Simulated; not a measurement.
# Sn2Lu2Au2Mg2Pb2Li4, r2SCAN: a self-consistent calculation at fixed positions

Program: an electronic-structure code (development build), plane waves with its own PAW datasets. The cell is a stack of two films. It was generated, and needn't be a real material.

## Input

Lengths are in Å, energies in eV and positions fractional. Keys for the starting density, mixing and convergence are left out.

```yaml
crystal:
  lattice:
    - [4.778902, 0.002419, 0.061237]
    - [2.387356, -4.094888, 0.081207]
    - [0.21138, -0.201637, 16.430021]
  atoms:
    - { symbol: Sn, position: [0.597426, 0.365985, 0.055952] }
    - { symbol: Sn, position: [0.930287, 0.706543, 0.283919] }
    - { symbol: Lu, position: [0.272651, 0.042544, 0.171743] }
    - { symbol: Lu, position: [0.590992, 0.370403, 0.398658] }
    - { symbol: Au, position: [0.938129, 0.702763, 0.114384] }
    - { symbol: Au, position: [0.253071, 0.036384, 0.341045] }
    - { symbol: Mg, position: [0.168815, 0.198487, 0.569353] }
    - { symbol: Mg, position: [0.493876, 0.556952, 0.814144] }
    - { symbol: Pb, position: [0.837745, 0.880125, 0.690051] }
    - { symbol: Pb, position: [0.166974, 0.216459, 0.940897] }
    - { symbol: Li, position: [0.503034, 0.544395, 0.633638] }
    - { symbol: Li, position: [0.838168, 0.883967, 0.877762] }
    - { symbol: Li, position: [0.840976, 0.885424, 0.50439] }
    - { symbol: Li, position: [0.175015, 0.199932, 0.751331] }
kpoints:
  mp_grid: { grid: [4, 5, 2], shift: [0.5, 0.5, 0.5] }
magnetization:
  spin_polarized: false
scf:
  occupations: { method: fermi_dirac, width: 0.1343 }
  lower_state_search: "off"
hamiltonian:
  pseudopotentials: { kind: paw }
  xc: r2scan
basis:
  ecutwfc: 500
```

## Result

- Free energy: -96411.0671 eV per cell, -6886.5048 eV per atom (its zero depends on the PAW datasets)
- Energy extrapolated to zero smearing: -96410.9146 eV per cell
- Valence electrons: 176
- k-points at the start of the run: 20
- Spin: not polarised

Electrons near each atom are the smooth valence density's integral over a sphere (radii in Å: Sn 1.40, Lu 1.40, Au 1.40, Mg 1.40, Pb 1.40, Li 1.40). The spheres may overlap, only waves up to 11 Å⁻¹ are summed, and the values aren't ionic charges.

| Atom | Electrons |
|---|---|
| Sn 1 | 12.22 |
| Sn 2 | 12.30 |
| Lu 3 | 22.85 |
| Lu 4 | 22.78 |
| Au 5 | 17.99 |
| Au 6 | 18.01 |
| Mg 7 | 8.78 |
| Mg 8 | 8.78 |
| Pb 9 | 12.12 |
| Pb 10 | 12.05 |
| Li 11 | 2.68 |
| Li 12 | 2.63 |
| Li 13 | 2.63 |
| Li 14 | 2.69 |

Long-wave Fourier components of the smooth valence density, as its integral over the cell times exp(-iG·r), in electrons:

| h k l | d, Å | Re | Im |
|---|---|---|---|
| 0 0 1 | 16.422 | 5.65 | -44.3 |
| 0 0 2 | 8.211 | -13.6 | -2.17 |
| 0 0 3 | 5.474 | 8.09 | -23.5 |
| 1 0 0 | 4.130 | 1.63 | -13.5 |
| 1 1 0 | 4.124 | -5.35 | -9.58 |
| 0 0 4 | 4.106 | -39.6 | 0.93 |
| 0 1 0 | 4.095 | 12.0 | -13.1 |
| 1 1 1 | 4.033 | -23.6 | 6.44 |
| 1 0 1 | 4.014 | -4.46 | -7.83 |
| 0 1 1 | 3.997 | -3.03 | -2.93 |
| 1 0 -1 | 3.996 | 23.6 | -5.23 |
| 1 1 -1 | 3.968 | -2.42 | -8.72 |
| 0 1 -1 | 3.951 | -0.11 | 19.0 |
| 1 1 2 | 3.738 | 19.1 | 28.2 |

This state isn't known to be the ground state.
